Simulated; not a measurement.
# LiZnP, PBE: a self-consistent calculation at fixed positions

Program: an electronic-structure code (development build), plane waves with its own PAW datasets. The cell matches entry 1538772 of the Crystallography Open Database, at 1.035 times its volume per atom.

## Input

Lengths are in Å, energies in eV and positions fractional. Keys for the starting density, mixing and convergence are left out.

```yaml
crystal:
  lattice:
    - [0.0, 2.922906, 2.922906]
    - [2.922906, 0.0, 2.922906]
    - [2.922906, 2.922906, 0.0]
  atoms:
    - { symbol: Li, position: [0.75, 0.75, 0.75] }
    - { symbol: Zn, position: [0.25, 0.25, 0.25] }
    - { symbol: P, position: [0.0, 0.0, 0.0] }
kpoints:
  mp_grid: { grid: [5, 5, 5], shift: [0.0, 0.0, 0.0] }
magnetization:
  spin_polarized: false
scf:
  occupations: { method: fermi_dirac }
  lower_state_search: "off"
hamiltonian:
  pseudopotentials: { kind: paw }
  xc: pbe
basis:
  ecutwfc: 420
```

## Result

- Free energy: -4281.0618 eV per cell, -1427.0206 eV per atom (its zero depends on the PAW datasets)
- Energy extrapolated to zero smearing: -4281.0617 eV per cell
- Valence electrons: 20
- k-points at the start of the run: 10
- Spin: not polarised

Electrons near each atom are the smooth valence density's integral over a sphere (radii in Å: Li 1.40, Zn 1.40, P 1.39). The spheres may overlap, only waves up to 11 Å⁻¹ are summed, and the values aren't ionic charges.

| Atom | Electrons |
|---|---|
| Li 1 | 2.92 |
| Zn 2 | 11.26 |
| P 3 | 4.65 |

Long-wave Fourier components of the smooth valence density, as its integral over the cell times exp(-iG·r), in electrons:

| h k l | d, Å | Re | Im |
|---|---|---|---|
| 0 1 0 | 3.375 | 2.30 | -6.96 |
| 1 0 0 | 3.375 | 2.30 | -6.96 |
| 0 0 1 | 3.375 | 2.30 | -6.96 |
| 1 1 1 | 3.375 | 2.30 | 6.96 |
| 0 1 1 | 2.923 | -8.40 | 0.00 |
| 1 0 1 | 2.923 | -8.40 | 0.00 |
| 1 1 0 | 2.923 | -8.40 | 0.00 |
| 0 1 -1 | 2.067 | 8.43 | 0.00 |
| 1 0 -1 | 2.067 | 8.43 | 0.00 |
| 1 1 2 | 2.067 | 8.43 | 0.00 |
| 1 2 1 | 2.067 | 8.43 | 0.00 |
| 1 -1 0 | 2.067 | 8.43 | 0.00 |
| 2 1 1 | 2.067 | 8.43 | 0.00 |
| 0 2 1 | 1.763 | -0.04 | 4.32 |

This state isn't known to be the ground state.
